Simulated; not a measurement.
# CsF6Pb2, r2SCAN: a self-consistent calculation at fixed positions

Program: an electronic-structure code (development build), plane waves with its own PAW datasets. The cell is a crystal's, with a point defect. It was generated, and needn't be a real material.

## Input

Lengths are in Å, energies in eV and positions fractional. Keys for the starting density, mixing and convergence are left out.

```yaml
crystal:
  lattice:
    - [9.903813, -0.208898, -0.102212]
    - [-0.104449, 4.680678, -0.038057]
    - [-0.051106, -0.038057, 4.863356]
  atoms:
    - { symbol: Cs, position: [0.26409, 0.484135, 0.508051] }
    - { symbol: F, position: [0.243736, 0.021269, 0.000415] }
    - { symbol: F, position: [0.74338, 0.976278, 0.008948] }
    - { symbol: F, position: [0.997042, 0.512373, 0.005047] }
    - { symbol: F, position: [0.486954, 0.47277, 0.97927] }
    - { symbol: F, position: [0.991016, 0.993413, 0.499109] }
    - { symbol: F, position: [0.497437, 0.014809, 0.506329] }
    - { symbol: Pb, position: [0.989252, 0.024487, 0.971466] }
    - { symbol: Pb, position: [0.508604, 0.993539, 0.99667] }
kpoints:
  mp_grid: { grid: [2, 4, 4], shift: [0.5, 0.0, 0.0] }
magnetization:
  spin_polarized: false
scf:
  occupations: { method: fermi_dirac, width: 0.0306 }
  lower_state_search: "off"
hamiltonian:
  pseudopotentials: { kind: paw }
  xc: r2scan
total_charge: 2
basis:
  ecutwfc: 500
```

## Result

- Free energy: -34390.8111 eV per cell, -3821.2012 eV per atom (its zero depends on the PAW datasets)
- Energy extrapolated to zero smearing: -34390.8055 eV per cell
- Valence electrons: 77
- k-points at the start of the run: 16
- Spin: not polarised

Electrons near each atom are the smooth valence density's integral over a sphere (radii in Å: Cs 1.40, F 0.96, Pb 1.40). The spheres may overlap, only waves up to 11 Å⁻¹ are summed, and the values aren't ionic charges.

| Atom | Electrons |
|---|---|
| Cs 1 | 6.63 |
| F 2 | 6.55 |
| F 3 | 6.53 |
| F 4 | 6.57 |
| F 5 | 6.59 |
| F 6 | 6.55 |
| F 7 | 6.56 |
| Pb 8 | 11.39 |
| Pb 9 | 11.41 |

Long-wave Fourier components of the smooth valence density, as its integral over the cell times exp(-iG·r), in electrons:

| h k l | d, Å | Re | Im |
|---|---|---|---|
| 1 0 0 | 9.895 | -0.71 | -6.39 |
| 2 0 0 | 4.947 | 27.4 | 2.46 |
| 0 0 1 | 4.862 | 27.2 | 2.79 |
| 0 1 0 | 4.677 | 27.0 | -2.50 |
| 1 0 -1 | 4.401 | -0.21 | 5.32 |
| 1 0 1 | 4.327 | 0.90 | 5.61 |
| 1 -1 0 | 4.302 | 2.54 | 6.14 |
| 1 1 0 | 4.159 | -2.08 | 7.01 |
| 2 0 -1 | 3.505 | 8.87 | -3.72 |
| 2 -1 0 | 3.475 | 8.29 | -0.26 |
| 2 0 1 | 3.431 | 7.90 | 1.45 |
| 0 1 -1 | 3.399 | 7.81 | -1.44 |
| 0 1 1 | 3.343 | 8.48 | 0.05 |
| 2 1 0 | 3.327 | 8.59 | -3.13 |

This state isn't known to be the ground state.
